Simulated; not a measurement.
# IrSb, LDA +U with spin-orbit coupling: a self-consistent calculation at fixed positions

Program: an electronic-structure code (development build), plane waves with its own PAW datasets. The cell is a known structure type with other elements put in, at an estimated volume. It was generated, and needn't be a real material.

## Input

Lengths are in Å, energies in eV and positions fractional. Keys for the starting density, mixing and convergence are left out.

```yaml
crystal:
  lattice:
    - [0.0, 2.79315843, 2.79315843]
    - [2.79315843, 0.0, 2.79315843]
    - [2.79315843, 2.79315843, 0.0]
  atoms:
    - { symbol: Ir, position: [0.0, 0.0, 0.0] }
    - { symbol: Sb, position: [0.5, 0.5, 0.5] }
kpoints:
  mp_grid: { grid: [6, 6, 6], shift: [0.0, 0.0, 0.0] }
magnetization:
  noncollinear: true
  spin_orbit: true
scf:
  occupations: { method: fermi_dirac, width: 0.0342 }
hamiltonian:
  pseudopotentials: { kind: paw_fr }
  xc: lda
  hubbard:
    projectors: all-electron-ortho-atomic
    sites: [{ species: Ir, l: d, u_eff: 1.9 }]
basis:
  ecutwfc: 420
```

## Result

- Free energy: -18030.1243 eV per cell, -9015.0622 eV per atom (its zero depends on the PAW datasets)
- Energy extrapolated to zero smearing: -18030.1216 eV per cell
- Valence electrons: 32
- k-points at the start of the run: 16
- Spin: spinor wavefunctions, with every site's spin moment under 0.01 μB

Electrons near each atom are the smooth valence density's integral over a sphere (radii in Å: Ir 1.40, Sb 1.40). The spheres may overlap, only waves up to 11 Å⁻¹ are summed, and the values aren't ionic charges.

| Atom | Electrons |
|---|---|
| Ir 1 | 15.91 |
| Sb 2 | 13.11 |

Eigenvalues of the Hubbard occupation matrices (spin and orbital together):

- Ir 1 5d: 0.67 0.67 0.67 0.67 0.89 0.89 0.94 0.94 0.94 0.94

Long-wave Fourier components of the smooth valence density, as the integral over the cell of the density times exp(-iG·r), in electrons:

| h k l | d, Å | Re | Im |
|---|---|---|---|
| 0 0 1 | 3.225 | 1.34 | 0.00 |
| 0 1 0 | 3.225 | 1.34 | 0.00 |
| 1 0 0 | 3.225 | 1.34 | 0.00 |
| 1 1 1 | 3.225 | 1.34 | 0.00 |
| 0 1 1 | 2.793 | 17.5 | 0.00 |
| 1 0 1 | 2.793 | 17.5 | 0.00 |
| 1 1 0 | 2.793 | 17.5 | 0.00 |
| 0 1 -1 | 1.975 | 11.3 | 0.00 |
| 1 0 -1 | 1.975 | 11.3 | 0.00 |
| 1 1 2 | 1.975 | 11.3 | 0.00 |
| 1 2 1 | 1.975 | 11.3 | 0.00 |
| 1 -1 0 | 1.975 | 11.3 | 0.00 |
| 2 1 1 | 1.975 | 11.3 | 0.00 |
| 0 1 2 | 1.684 | -0.74 | 0.00 |

This state isn't known to be the ground state.
